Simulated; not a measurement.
# O2, LDA: a self-consistent calculation at fixed positions

Program: an electronic-structure code (development build), plane waves with its own PAW datasets. The system is an isolated atom, molecule or cluster in a periodic box.

## Input

Lengths are in Å, energies in eV and positions fractional. Keys for the starting density, mixing and convergence are left out.

```yaml
crystal:
  lattice:
    - [8.606582, 0.0, 0.0]
    - [0.0, 12.324729, 0.0]
    - [0.0, 0.0, 11.276795]
  atoms:
    - { symbol: O, position: [0.209589, 0.078663, 0.714022] }
    - { symbol: O, position: [0.23705, 0.018376, 0.638708] }
kpoints:
  mp_grid: { grid: [1, 1, 1], shift: [0.0, 0.0, 0.0] }
magnetization:
  spin_polarized: false
scf:
  occupations: { method: fermi_dirac }
  lower_state_search: "off"
hamiltonian:
  pseudopotentials: { kind: paw }
  xc: lda
basis:
  ecutwfc: 420
```

## Result

- Free energy: -1103.8722 eV per cell, -551.9361 eV per atom (its zero depends on the PAW datasets)
- Energy extrapolated to zero smearing: -1103.7336 eV per cell
- Valence electrons: 12
- k-points at the start of the run: 1
- Spin: not polarised

Electrons near each atom are the smooth valence density's integral over a sphere (radii in Å: O 0.95). The spheres may overlap, only waves up to 11 Å⁻¹ are summed, and the values aren't ionic charges.

| Atom | Electrons |
|---|---|
| O 1 | 6.08 |
| O 2 | 6.08 |

Long-wave Fourier components of the smooth valence density, as its integral over the cell times exp(-iG·r), in electrons:

| h k l | d, Å | Re | Im |
|---|---|---|---|
| 0 1 0 | 12.325 | 11.0 | -3.46 |
| 0 0 1 | 11.277 | -5.06 | 10.2 |
| 1 0 0 | 8.607 | 1.91 | -11.3 |
| 0 1 1 | 8.320 | -1.63 | 10.2 |
| 0 1 -1 | 8.320 | -7.93 | -8.21 |
| 1 1 0 | 7.056 | -1.53 | -11.0 |
| 1 -1 0 | 7.056 | 4.90 | -9.60 |
| 1 0 1 | 6.842 | 8.91 | 6.51 |
| 1 0 -1 | 6.842 | -10.1 | 3.07 |
| 0 2 0 | 6.162 | 8.34 | -5.83 |
| 1 1 1 | 5.982 | 9.74 | 3.29 |
| 1 1 -1 | 5.982 | -8.94 | 6.11 |
| 1 -1 1 | 5.982 | 6.48 | 8.78 |
| 1 -1 -1 | 5.982 | -9.47 | -0.09 |

This state isn't known to be the ground state.
